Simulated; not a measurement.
# W, r2SCAN: a self-consistent calculation at fixed positions

Program: an electronic-structure code (development build), plane waves with its own PAW datasets. The cell matches entry 9006497 of the Crystallography Open Database, at 0.961 times its volume per atom.

## Input

Lengths are in Å, energies in eV and positions fractional. Keys for the starting density, mixing and convergence are left out.

```yaml
crystal:
  lattice:
    - [-1.57433404, 1.57433404, 1.57433404]
    - [1.57433404, -1.57433404, 1.57433404]
    - [1.57433404, 1.57433404, -1.57433404]
  atoms:
    - { symbol: W, position: [0.0, 0.0, 0.0] }
kpoints:
  mp_grid: { grid: [8, 8, 8], shift: [0.0, 0.0, 0.0] }
magnetization:
  spin_polarized: false
scf:
  occupations: { method: fermi_dirac }
  lower_state_search: "off"
hamiltonian:
  pseudopotentials: { kind: paw }
  xc: r2scan
basis:
  ecutwfc: 500
```

## Result

- Free energy: -10397.2990 eV per cell, -10397.2990 eV per atom (its zero depends on the PAW datasets)
- Energy extrapolated to zero smearing: -10397.2964 eV per cell
- Valence electrons: 14
- k-points at the start of the run: 29
- Spin: not polarised

Electrons near each atom are the smooth valence density's integral over a sphere (radii in Å: W 1.40). The spheres may overlap, only waves up to 11 Å⁻¹ are summed, and the values aren't ionic charges.

| Atom | Electrons |
|---|---|
| W 1 | 12.72 |

Long-wave Fourier components of the smooth valence density, as its integral over the cell times exp(-iG·r), in electrons:

| h k l | d, Å | Re | Im |
|---|---|---|---|
| 0 0 1 | 2.226 | 4.74 | 0.00 |
| 0 1 0 | 2.226 | 4.74 | 0.00 |
| 0 1 -1 | 2.226 | 4.74 | 0.00 |
| 1 0 0 | 2.226 | 4.74 | 0.00 |
| 1 0 -1 | 2.226 | 4.74 | 0.00 |
| 1 -1 0 | 2.226 | 4.74 | 0.00 |
| 1 1 -1 | 1.574 | 2.09 | 0.00 |
| 1 -1 1 | 1.574 | 2.09 | 0.00 |
| 1 -1 -1 | 1.574 | 2.09 | 0.00 |
| 0 1 1 | 1.285 | 0.98 | 0.00 |
| 0 1 -2 | 1.285 | 0.98 | 0.00 |
| 0 2 -1 | 1.285 | 0.98 | 0.00 |
| 1 0 1 | 1.285 | 0.98 | 0.00 |
| 1 0 -2 | 1.285 | 0.98 | 0.00 |

This state isn't known to be the ground state.
